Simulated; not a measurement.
# In2HgSe4, PBE: a self-consistent calculation at fixed positions

Program: an electronic-structure code (development build), plane waves with its own PAW datasets. The cell is a known structure type with other elements put in, at an estimated volume. It was generated, and needn't be a real material.

## Input

Lengths are in Å, energies in eV and positions fractional. Keys for the starting density, mixing and convergence are left out.

```yaml
crystal:
  lattice:
    - [0.0, 5.898233, 0.0]
    - [5.898233, 0.0, 0.0]
    - [2.949117, 2.949117, -5.89728]
  atoms:
    - { symbol: In, position: [0.75, 0.25, 0.5] }
    - { symbol: Hg, position: [0.0, 0.0, 0.0] }
    - { symbol: Se, position: [0.365, 0.405, 0.73] }
    - { symbol: Se, position: [0.595, 0.095, 0.27] }
    - { symbol: Se, position: [0.905, 0.865, 0.73] }
    - { symbol: Se, position: [0.135, 0.635, 0.27] }
    - { symbol: In, position: [0.5, 0.5, 0.0] }
kpoints:
  mp_grid: { grid: [4, 4, 3], shift: [0.0, 0.0, 0.0] }
magnetization:
  spin_polarized: false
scf:
  occupations: { method: fermi_dirac }
  lower_state_search: "off"
hamiltonian:
  pseudopotentials: { kind: paw }
  xc: pbe
basis:
  ecutwfc: 420
```

## Result

- Free energy: -46888.6231 eV per cell, -6698.3747 eV per atom (its zero depends on the PAW datasets)
- Energy extrapolated to zero smearing: -46888.6214 eV per cell
- Valence electrons: 110
- k-points at the start of the run: 26
- Spin: not polarised

Electrons near each atom are the smooth valence density's integral over a sphere (radii in Å: In 1.40, Hg 1.40, Se 1.40). The spheres may overlap, only waves up to 11 Å⁻¹ are summed, and the values aren't ionic charges.

| Atom | Electrons |
|---|---|
| In 1 | 11.49 |
| Hg 2 | 18.66 |
| Se 3 | 15.02 |
| Se 4 | 15.02 |
| Se 5 | 15.02 |
| Se 6 | 15.02 |
| In 7 | 11.48 |

Long-wave Fourier components of the smooth valence density, as its integral over the cell times exp(-iG·r), in electrons:

| h k l | d, Å | Re | Im |
|---|---|---|---|
| 0 0 1 | 5.897 | 10.2 | 0.00 |
| 0 1 0 | 5.275 | 6.39 | -5.21 |
| 0 1 1 | 5.275 | 6.39 | 5.21 |
| 1 0 0 | 5.275 | 6.39 | 5.21 |
| 1 0 1 | 5.275 | 6.39 | -5.21 |
| 1 -1 0 | 4.171 | 14.5 | 0.00 |
| 1 1 1 | 4.171 | 14.5 | 0.00 |
| 1 1 0 | 3.405 | 30.5 | 45.9 |
| 1 -1 1 | 3.405 | 30.5 | 45.9 |
| 1 -1 -1 | 3.405 | 30.5 | -45.9 |
| 1 1 2 | 3.405 | 30.5 | -45.9 |
| 0 1 -1 | 3.271 | 5.32 | 11.2 |
| 1 0 -1 | 3.271 | 5.32 | -11.2 |
| 0 1 2 | 3.271 | 5.32 | -11.2 |

This state isn't known to be the ground state.
